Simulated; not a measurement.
# Ti3Ag, PBE: a self-consistent calculation at fixed positions

Program: an electronic-structure code (development build), plane waves with its own PAW datasets. The cell matches entry 1509562 of the Crystallography Open Database, at 0.978 times its volume per atom.

## Input

Lengths are in Å, energies in eV and positions fractional. Keys for the starting density, mixing and convergence are left out.

```yaml
crystal:
  lattice:
    - [4.156439, 0.0, 0.0]
    - [0.0, 4.156439, 0.0]
    - [0.0, 0.0, 3.921169]
  atoms:
    - { symbol: Ti, position: [0.0, 0.5, 0.5] }
    - { symbol: Ti, position: [0.5, 0.0, 0.5] }
    - { symbol: Ag, position: [0.0, 0.0, 0.0] }
    - { symbol: Ti, position: [0.5, 0.5, 0.0] }
kpoints:
  mp_grid: { grid: [4, 4, 5], shift: [0.5, 0.5, 0.5] }
magnetization:
  spin_polarized: false
scf:
  occupations: { method: fermi_dirac }
  lower_state_search: "off"
hamiltonian:
  pseudopotentials: { kind: paw }
  xc: pbe
basis:
  ecutwfc: 420
```

## Result

- Free energy: -15089.3003 eV per cell, -3772.3251 eV per atom (its zero depends on the PAW datasets)
- Energy extrapolated to zero smearing: -15089.1907 eV per cell
- Valence electrons: 55
- k-points at the start of the run: 9
- Spin: not polarised

Electrons near each atom are the smooth valence density's integral over a sphere (radii in Å: Ti 1.40, Ag 1.40). The spheres may overlap, only waves up to 11 Å⁻¹ are summed, and the values aren't ionic charges.

| Atom | Electrons |
|---|---|
| Ti 1 | 10.90 |
| Ti 2 | 10.90 |
| Ag 3 | 18.34 |
| Ti 4 | 10.93 |

Long-wave Fourier components of the smooth valence density, as its integral over the cell times exp(-iG·r), in electrons:

| h k l | d, Å | Re | Im |
|---|---|---|---|
| 0 1 0 | 4.156 | 6.12 | 0.00 |
| 1 0 0 | 4.156 | 6.12 | 0.00 |
| 0 0 1 | 3.921 | 6.02 | 0.00 |
| 1 1 0 | 2.939 | 5.30 | 0.00 |
| 1 -1 0 | 2.939 | 5.30 | 0.00 |
| 0 1 1 | 2.852 | 5.18 | 0.00 |
| 0 1 -1 | 2.852 | 5.18 | 0.00 |
| 1 0 1 | 2.852 | 5.18 | 0.00 |
| 1 0 -1 | 2.852 | 5.18 | 0.00 |
| 1 1 1 | 2.352 | 27.5 | 0.00 |
| 1 1 -1 | 2.352 | 27.5 | 0.00 |
| 1 -1 1 | 2.352 | 27.5 | 0.00 |
| 1 -1 -1 | 2.352 | 27.5 | 0.00 |
| 0 2 0 | 2.078 | 23.9 | 0.00 |

This state isn't known to be the ground state.
